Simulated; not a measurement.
# B2Br6Cs2, PBE: a self-consistent calculation at fixed positions

Program: an electronic-structure code (development build), plane waves with its own PAW datasets. The cell is a known structure type with other elements put in, at an estimated volume. It was generated, and needn't be a real material.

## Input

Lengths are in Å, energies in eV and positions fractional. Keys for the starting density, mixing and convergence are left out.

```yaml
crystal:
  lattice:
    - [3.742618, 6.482404, 0.0]
    - [-3.742618, 6.482404, 0.0]
    - [0.0, 0.0, 6.40539]
  atoms:
    - { symbol: B, position: [0.0, 0.0, 0.0] }
    - { symbol: B, position: [0.0, 0.0, 0.5] }
    - { symbol: Br, position: [0.153, 0.153, 0.25] }
    - { symbol: Br, position: [0.847, 0.306, 0.75] }
    - { symbol: Br, position: [0.694, 0.153, 0.25] }
    - { symbol: Br, position: [0.847, 0.847, 0.75] }
    - { symbol: Br, position: [0.153, 0.694, 0.25] }
    - { symbol: Br, position: [0.306, 0.847, 0.75] }
    - { symbol: Cs, position: [0.3333, 0.3334, 0.75] }
    - { symbol: Cs, position: [0.6666, 0.6667, 0.25] }
kpoints:
  mp_grid: { grid: [3, 3, 3], shift: [0.0, 0.0, 0.0] }
magnetization:
  spin_polarized: false
scf:
  occupations: { method: gaussian, width: 0.0164 }
  lower_state_search: "off"
hamiltonian:
  pseudopotentials: { kind: paw }
  xc: pbe
basis:
  ecutwfc: 420
```

## Result

- Free energy: -28355.7146 eV per cell, -2835.5715 eV per atom (its zero depends on the PAW datasets)
- Energy extrapolated to zero smearing: -28355.7142 eV per cell
- Valence electrons: 66
- k-points at the start of the run: 8
- Spin: not polarised

Electrons near each atom are the smooth valence density's integral over a sphere (radii in Å: B 1.15, Br 1.40, Cs 1.40). The spheres may overlap, only waves up to 11 Å⁻¹ are summed, and the values aren't ionic charges.

| Atom | Electrons |
|---|---|
| B 1 | 2.04 |
| B 2 | 2.04 |
| Br 3 | 6.01 |
| Br 4 | 6.01 |
| Br 5 | 6.01 |
| Br 6 | 6.01 |
| Br 7 | 6.01 |
| Br 8 | 6.01 |
| Cs 9 | 6.68 |
| Cs 10 | 6.68 |

Long-wave Fourier components of the smooth valence density, as its integral over the cell times exp(-iG·r), in electrons:

| h k l | d, Å | Re | Im |
|---|---|---|---|
| 0 1 0 | 6.482 | 7.31 | 0.00 |
| 1 0 0 | 6.482 | 7.31 | 0.00 |
| 1 1 0 | 6.482 | 7.31 | 0.00 |
| 0 1 1 | 4.556 | 2.54 | 0.00 |
| 0 1 -1 | 4.556 | -2.54 | 0.00 |
| 1 0 1 | 4.556 | 2.54 | 0.00 |
| 1 0 -1 | 4.556 | -2.54 | 0.00 |
| 1 1 1 | 4.556 | -2.54 | 0.00 |
| 1 1 -1 | 4.556 | 2.54 | 0.00 |
| 1 -1 0 | 3.743 | 4.16 | 0.01 |
| 1 2 0 | 3.743 | 4.16 | 0.00 |
| 2 1 0 | 3.743 | 4.16 | 0.00 |
| 0 2 0 | 3.241 | -10.3 | 0.00 |
| 2 0 0 | 3.241 | -10.3 | 0.00 |

This state isn't known to be the ground state.
